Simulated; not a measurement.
# Cs2Ag6Se4, PBE: a self-consistent calculation at fixed positions

Program: an electronic-structure code (development build), plane waves with its own PAW datasets. The cell is disordered. It was generated, and needn't be a real material.

## Input

Lengths are in Å, energies in eV and positions fractional. Keys for the starting density, mixing and convergence are left out.

```yaml
crystal:
  lattice:
    - [8.146784, 1.0359, -1.316032]
    - [-0.121826, 6.26253, 0.461965]
    - [-0.033471, 0.165488, 6.231254]
  atoms:
    - { symbol: Cs, position: [0.817804, 0.953564, 0.114765] }
    - { symbol: Cs, position: [0.242637, 0.842751, 0.702284] }
    - { symbol: Ag, position: [0.127762, 0.549627, 0.124299] }
    - { symbol: Ag, position: [0.34893, 0.297874, 0.923941] }
    - { symbol: Se, position: [0.05385, 0.287639, 0.439166] }
    - { symbol: Se, position: [0.198058, 0.064812, 0.195414] }
    - { symbol: Ag, position: [0.474686, 0.428205, 0.543928] }
    - { symbol: Ag, position: [0.783457, 0.188681, 0.582399] }
    - { symbol: Se, position: [0.819931, 0.465719, 0.978134] }
    - { symbol: Se, position: [0.62117, 0.847077, 0.636712] }
    - { symbol: Ag, position: [0.532664, 0.597802, 0.131143] }
    - { symbol: Ag, position: [0.889721, 0.606716, 0.589196] }
kpoints:
  mp_grid: { grid: [3, 3, 3], shift: [0.5, 0.0, 0.5] }
magnetization:
  spin_polarized: false
scf:
  occupations: { method: fermi_dirac }
  lower_state_search: "off"
hamiltonian:
  pseudopotentials: { kind: paw }
  xc: pbe
basis:
  ecutwfc: 420
```

## Result

- Free energy: -78759.9617 eV per cell, -6563.3301 eV per atom (its zero depends on the PAW datasets)
- Energy extrapolated to zero smearing: -78759.8712 eV per cell
- Valence electrons: 196
- k-points at the start of the run: 14
- Spin: not polarised

Electrons near each atom are the smooth valence density's integral over a sphere (radii in Å: Cs 1.40, Ag 1.40, Se 1.40). The spheres may overlap, only waves up to 11 Å⁻¹ are summed, and the values aren't ionic charges.

| Atom | Electrons |
|---|---|
| Cs 1 | 6.75 |
| Cs 2 | 6.74 |
| Ag 3 | 17.97 |
| Ag 4 | 17.97 |
| Se 5 | 15.01 |
| Se 6 | 14.94 |
| Ag 7 | 17.90 |
| Ag 8 | 18.01 |
| Se 9 | 14.91 |
| Se 10 | 14.89 |
| Ag 11 | 17.89 |
| Ag 12 | 18.02 |

Long-wave Fourier components of the smooth valence density, as the integral over the cell of the density times exp(-iG·r), in electrons:

| h k l | d, Å | Re | Im |
|---|---|---|---|
| 1 0 0 | 8.159 | 2.30 | 6.41 |
| 0 1 0 | 6.210 | -43.4 | -17.4 |
| 0 0 1 | 6.111 | -7.39 | 1.34 |
| 1 0 -1 | 5.350 | 20.7 | -12.4 |
| 1 1 0 | 5.231 | -12.1 | -11.2 |
| 1 -1 0 | 4.695 | 17.8 | 4.56 |
| 0 1 1 | 4.636 | -12.7 | 10.7 |
| 1 0 1 | 4.533 | -31.3 | -38.7 |
| 0 1 -1 | 4.121 | -12.4 | 3.83 |
| 1 -1 -1 | 4.113 | -0.46 | -3.52 |
| 2 0 0 | 4.079 | -3.97 | 3.34 |
| 1 1 -1 | 3.996 | 7.53 | 8.91 |
| 1 1 1 | 3.952 | -21.2 | -5.57 |
| 2 0 -1 | 3.697 | 10.8 | 11.1 |

This state isn't known to be the ground state.
